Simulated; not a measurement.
# Rb4O8CoIrSi2, PBE: a self-consistent calculation at fixed positions

Program: an electronic-structure code (development build), plane waves with its own PAW datasets. The cell is a crystal's, with a point defect. It was generated, and needn't be a real material.

## Input

Lengths are in Å, energies in eV and positions fractional. Keys for the starting density, mixing and convergence are left out.

```yaml
crystal:
  lattice:
    - [5.619937, -0.046269, -0.029803]
    - [2.859348, -6.012906, -0.008702]
    - [0.041735, 0.008135, -7.948322]
  atoms:
    - { symbol: Rb, position: [0.070804, 0.849019, 0.76941] }
    - { symbol: Rb, position: [0.918173, 0.160197, 0.276296] }
    - { symbol: Rb, position: [0.596219, 0.825774, 0.413938] }
    - { symbol: Rb, position: [0.414157, 0.17799, 0.921489] }
    - { symbol: O, position: [0.637301, 0.711875, 0.783391] }
    - { symbol: O, position: [0.350809, 0.302067, 0.289374] }
    - { symbol: Co, position: [0.778503, 0.415417, 0.69186], spin: 3.0 }
    - { symbol: Ir, position: [0.211446, 0.585644, 0.196798], spin: 1.0 }
    - { symbol: Si, position: [0.700458, 0.60161, 0.974776] }
    - { symbol: Si, position: [0.303271, 0.394607, 0.47782] }
    - { symbol: O, position: [0.433799, 0.68106, 0.080968] }
    - { symbol: O, position: [0.562249, 0.320866, 0.577617] }
    - { symbol: O, position: [0.873973, 0.686651, 0.074208] }
    - { symbol: O, position: [0.112061, 0.315987, 0.568662] }
    - { symbol: O, position: [0.820239, 0.353682, 0.939109] }
    - { symbol: O, position: [0.179679, 0.649086, 0.442916] }
kpoints:
  mp_grid: { grid: [4, 3, 3], shift: [0.5, 0.5, 0.0] }
magnetization:
  spin_polarized: true
scf:
  occupations: { method: fermi_dirac }
hamiltonian:
  pseudopotentials: { kind: paw }
  xc: pbe
total_charge: -2
basis:
  ecutwfc: 420
```

## Result

- Free energy: -35925.5862 eV per cell, -2245.3491 eV per atom (its zero depends on the PAW datasets)
- Energy extrapolated to zero smearing: -35925.5022 eV per cell
- Valence electrons: 128
- k-points at the start of the run: 18
- Spin: collinear
- Total spin moment of the cell: about 4.2 μB

Electrons near each atom are the smooth valence density's integral over a sphere (radii in Å: Rb 1.40, O 0.95, Co 1.39, Ir 1.40, Si 1.40). The spheres may overlap, only waves up to 11 Å⁻¹ are summed, and the values aren't ionic charges. The spin moments are the program's own, from other spheres that don't overlap.

| Atom | Electrons | Spin moment, μB |
|---|---|---|
| Rb 1 | 7.51 | 0.00 |
| Rb 2 | 7.53 | 0.01 |
| Rb 3 | 7.52 | 0.01 |
| Rb 4 | 7.53 | 0.01 |
| O 5 | 5.84 | 0.06 |
| O 6 | 6.00 | 0.10 |
| Co 7 | 17.37 | 1.73 |
| Ir 8 | 16.96 | 0.68 |
| Si 9 | 8.56 | 0.01 |
| Si 10 | 8.86 | 0.00 |
| O 11 | 5.97 | 0.09 |
| O 12 | 5.93 | 0.05 |
| O 13 | 5.95 | 0.08 |
| O 14 | 5.89 | 0.04 |
| O 15 | 5.94 | 0.04 |
| O 16 | 5.96 | 0.08 |

Long-wave Fourier components of the smooth valence density, as its integral over the cell times exp(-iG·r), in electrons:

| h k l | d, Å | Re | Im |
|---|---|---|---|
| 0 0 1 | 7.948 | -1.18 | -0.01 |
| 0 1 0 | 5.989 | -35.7 | -0.42 |
| 1 1 0 | 5.120 | 4.82 | -0.61 |
| 1 0 0 | 5.055 | 0.89 | 2.13 |
| 0 1 -1 | 4.788 | -9.71 | 11.9 |
| 0 1 1 | 4.778 | 11.4 | 10.9 |
| 1 1 1 | 4.321 | 26.1 | -0.42 |
| 1 1 -1 | 4.287 | -27.5 | -3.29 |
| 1 0 1 | 4.286 | -28.3 | 1.49 |
| 1 0 -1 | 4.245 | 27.0 | 2.37 |
| 0 0 2 | 3.974 | -11.3 | -8.75 |
| 0 1 -2 | 3.315 | 4.46 | -19.6 |
| 0 1 2 | 3.308 | 4.14 | 19.0 |
| 1 2 0 | 3.280 | -12.4 | 0.73 |

This state isn't known to be the ground state.
